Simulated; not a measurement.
# BaMnO3, r2SCAN: a self-consistent calculation at fixed positions

Program: an electronic-structure code (development build), plane waves with its own PAW datasets. The cell is a known structure type with other elements put in, at an estimated volume. It was generated, and needn't be a real material.

## Input

Lengths are in Å, energies in eV and positions fractional. Keys for the starting density, mixing and convergence are left out.

```yaml
crystal:
  lattice:
    - [4.0136209, 0.0, 0.0]
    - [0.0, 4.0136209, 0.0]
    - [0.0, 0.0, 4.03077973]
  atoms:
    - { symbol: Ba, position: [0.0, 0.0, 0.0] }
    - { symbol: Mn, position: [0.5, 0.5, 0.482] }
    - { symbol: O, position: [0.5, 0.5, 0.016] }
    - { symbol: O, position: [0.5, 0.0, 0.515] }
    - { symbol: O, position: [0.0, 0.5, 0.515] }
kpoints:
  mp_grid: { grid: [5, 5, 5], shift: [0.5, 0.5, 0.5] }
magnetization:
  spin_polarized: false
scf:
  occupations: { method: cold, width: 0.1103 }
  lower_state_search: "off"
hamiltonian:
  pseudopotentials: { kind: paw }
  xc: r2scan
basis:
  ecutwfc: 500
```

## Result

- Free energy: -11576.5853 eV per cell, -2315.3171 eV per atom (its zero depends on the PAW datasets)
- Energy extrapolated to zero smearing: -11576.5886 eV per cell
- Valence electrons: 43
- k-points at the start of the run: 18
- Spin: not polarised

Electrons near each atom are the smooth valence density's integral over a sphere (radii in Å: Ba 1.40, Mn 1.40, O 0.95). The spheres may overlap, only waves up to 11 Å⁻¹ are summed, and the values aren't ionic charges.

| Atom | Electrons |
|---|---|
| Ba 1 | 7.40 |
| Mn 2 | 14.99 |
| O 3 | 5.65 |
| O 4 | 5.64 |
| O 5 | 5.64 |

Long-wave Fourier components of the smooth valence density, as the integral over the cell of the density times exp(-iG·r), in electrons:

| h k l | d, Å | Re | Im |
|---|---|---|---|
| 0 0 1 | 4.031 | -11.6 | -0.89 |
| 0 1 0 | 4.014 | -11.6 | 0.00 |
| 1 0 0 | 4.014 | -11.6 | 0.00 |
| 0 1 1 | 2.844 | 8.56 | 1.58 |
| 0 1 -1 | 2.844 | 8.56 | -1.58 |
| 1 0 1 | 2.844 | 8.56 | 1.58 |
| 1 0 -1 | 2.844 | 8.56 | -1.58 |
| 1 1 0 | 2.838 | 8.57 | 0.00 |
| 1 -1 0 | 2.838 | 8.57 | 0.00 |
| 1 1 1 | 2.321 | 4.15 | -2.04 |
| 1 1 -1 | 2.321 | 4.15 | 2.04 |
| 1 -1 1 | 2.321 | 4.15 | -2.04 |
| 1 -1 -1 | 2.321 | 4.15 | 2.04 |
| 0 0 2 | 2.015 | 17.2 | -0.06 |

This state isn't known to be the ground state. Spin polarisation was switched off, and a magnetic state may lie much lower.
